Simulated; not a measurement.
# Ti2P2, PBE +U: a self-consistent calculation at fixed positions

Program: an electronic-structure code (development build), plane waves with its own PAW datasets. The cell is a known structure type with other elements put in, at an estimated volume. It was generated, and needn't be a real material.

## Input

Lengths are in Å, energies in eV and positions fractional. Keys for the starting density, mixing and convergence are left out.

```yaml
crystal:
  lattice:
    - [5.15338428, 2.57669214, 2.57669214]
    - [2.57669214, 5.15338428, 2.57669214]
    - [2.57669214, 2.57669214, 5.15338428]
  atoms:
    - { symbol: Ti, position: [0.0, 0.0, 0.0], spin: 1.0 }
    - { symbol: Ti, position: [0.5, 0.5, 0.5], spin: -1.0 }
    - { symbol: P, position: [0.25, 0.25, 0.25] }
    - { symbol: P, position: [0.75, 0.75, 0.75] }
kpoints:
  mp_grid: { grid: [6, 6, 6], shift: [0.5, 0.5, 0.5] }
magnetization:
  spin_polarized: true
scf:
  occupations: { method: fermi_dirac, width: 0.0912 }
hamiltonian:
  pseudopotentials: { kind: paw }
  xc: pbe
  hubbard:
    projectors: all-electron-ortho-atomic
    sites: [{ species: Ti, l: d, u_eff: 3.07 }]
basis:
  ecutwfc: 420
```

## Result

- Free energy: -6509.2338 eV per cell, -1627.3085 eV per atom (its zero depends on the PAW datasets)
- Energy extrapolated to zero smearing: -6509.2275 eV per cell
- Valence electrons: 34
- k-points at the start of the run: 28
- Spin: collinear
- Total spin moment of the cell: about 0.0 μB

Electrons near each atom are the smooth valence density's integral over a sphere (radii in Å: Ti 1.40, P 1.39). The spheres may overlap, only waves up to 11 Å⁻¹ are summed, and the values aren't ionic charges. The spin moments are the program's own, from other spheres that don't overlap.

| Atom | Electrons | Spin moment, μB |
|---|---|---|
| Ti 1 | 10.82 | 0.81 |
| Ti 2 | 10.82 | -0.81 |
| P 3 | 4.77 | 0.00 |
| P 4 | 4.77 | 0.00 |

Long-wave Fourier components of the smooth valence density, as the integral over the cell of the density times exp(-iG·r), in electrons:

| h k l | d, Å | Re | Im |
|---|---|---|---|
| 0 1 1 | 2.975 | 10.8 | 0.00 |
| 1 0 1 | 2.975 | 10.8 | 0.00 |
| 1 1 0 | 2.975 | 10.8 | 0.00 |
| 2 2 2 | 2.975 | 10.6 | 0.00 |
| 1 2 1 | 2.577 | 15.1 | 0.00 |
| 2 1 1 | 2.577 | 15.1 | 0.00 |
| 1 1 2 | 2.577 | 15.1 | 0.00 |
| 1 0 -1 | 1.822 | 8.86 | 0.00 |
| 1 -1 0 | 1.822 | 8.86 | 0.00 |
| 2 3 3 | 1.822 | 8.44 | 0.00 |
| 0 1 -1 | 1.822 | 8.86 | 0.00 |
| 3 2 3 | 1.822 | 8.44 | 0.00 |
| 3 3 2 | 1.822 | 8.44 | 0.00 |
| 0 0 2 | 1.554 | 7.12 | 0.00 |

This state isn't known to be the ground state.
